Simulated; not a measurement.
# Cs2Os2Te4, PBE: a self-consistent calculation at fixed positions

Program: an electronic-structure code (development build), plane waves with its own PAW datasets. The cell is a known structure type with other elements put in, then strained and with its atoms displaced. It was generated, and needn't be a real material.

## Input

Lengths are in Å, energies in eV and positions fractional. Keys for the starting density, mixing and convergence are left out.

```yaml
crystal:
  lattice:
    - [2.085713, 3.585109, 0.015181]
    - [-2.170458, 3.634037, 0.027023]
    - [-0.047059, 0.096835, 16.310232]
  atoms:
    - { symbol: Cs, position: [0.33895, 0.319805, 0.254204] }
    - { symbol: Cs, position: [0.694918, 0.684467, 0.745694] }
    - { symbol: Os, position: [0.939022, 0.043123, 0.994274] }
    - { symbol: Os, position: [0.992803, 0.976468, 0.500939] }
    - { symbol: Te, position: [0.310411, 0.367545, 0.584706] }
    - { symbol: Te, position: [0.766611, 0.629952, 0.09697] }
    - { symbol: Te, position: [0.335644, 0.368047, 0.910965] }
    - { symbol: Te, position: [0.682256, 0.646296, 0.411053] }
kpoints:
  mp_grid: { grid: [5, 5, 2], shift: [0.5, 0.0, 0.5] }
magnetization:
  spin_polarized: false
scf:
  occupations: { method: fermi_dirac }
  lower_state_search: "off"
hamiltonian:
  pseudopotentials: { kind: paw }
  xc: pbe
basis:
  ecutwfc: 420
```

## Result

- Free energy: -62030.2068 eV per cell, -7753.7758 eV per atom (its zero depends on the PAW datasets)
- Energy extrapolated to zero smearing: -62030.0825 eV per cell
- Valence electrons: 114
- k-points at the start of the run: 25
- Spin: not polarised

Electrons near each atom are the smooth valence density's integral over a sphere (radii in Å: Cs 1.40, Os 1.40, Te 1.40). The spheres may overlap, only waves up to 11 Å⁻¹ are summed, and the values aren't ionic charges.

| Atom | Electrons |
|---|---|
| Cs 1 | 6.73 |
| Cs 2 | 6.72 |
| Os 3 | 14.61 |
| Os 4 | 14.62 |
| Te 5 | 14.16 |
| Te 6 | 14.12 |
| Te 7 | 14.15 |
| Te 8 | 14.13 |

Long-wave Fourier components of the smooth valence density, as its integral over the cell times exp(-iG·r), in electrons:

| h k l | d, Å | Re | Im |
|---|---|---|---|
| 0 0 1 | 16.309 | -1.13 | -0.36 |
| 0 0 2 | 8.155 | 39.6 | 0.65 |
| 0 0 3 | 5.436 | -2.14 | 2.10 |
| 0 0 4 | 4.077 | 2.76 | 2.30 |
| 0 1 0 | 3.703 | -11.4 | -0.75 |
| 1 0 0 | 3.629 | 4.06 | 6.21 |
| 0 1 1 | 3.620 | 9.48 | -4.47 |
| 1 1 0 | 3.609 | -5.75 | 7.95 |
| 0 1 -1 | 3.603 | -10.8 | -5.86 |
| 1 0 1 | 3.543 | 16.7 | 2.70 |
| 1 0 -1 | 3.541 | -11.3 | 6.76 |
| 1 1 1 | 3.532 | -14.1 | 5.51 |
| 1 1 -1 | 3.515 | 12.0 | -1.09 |
| 0 1 2 | 3.386 | 11.8 | -0.65 |

This state isn't known to be the ground state.
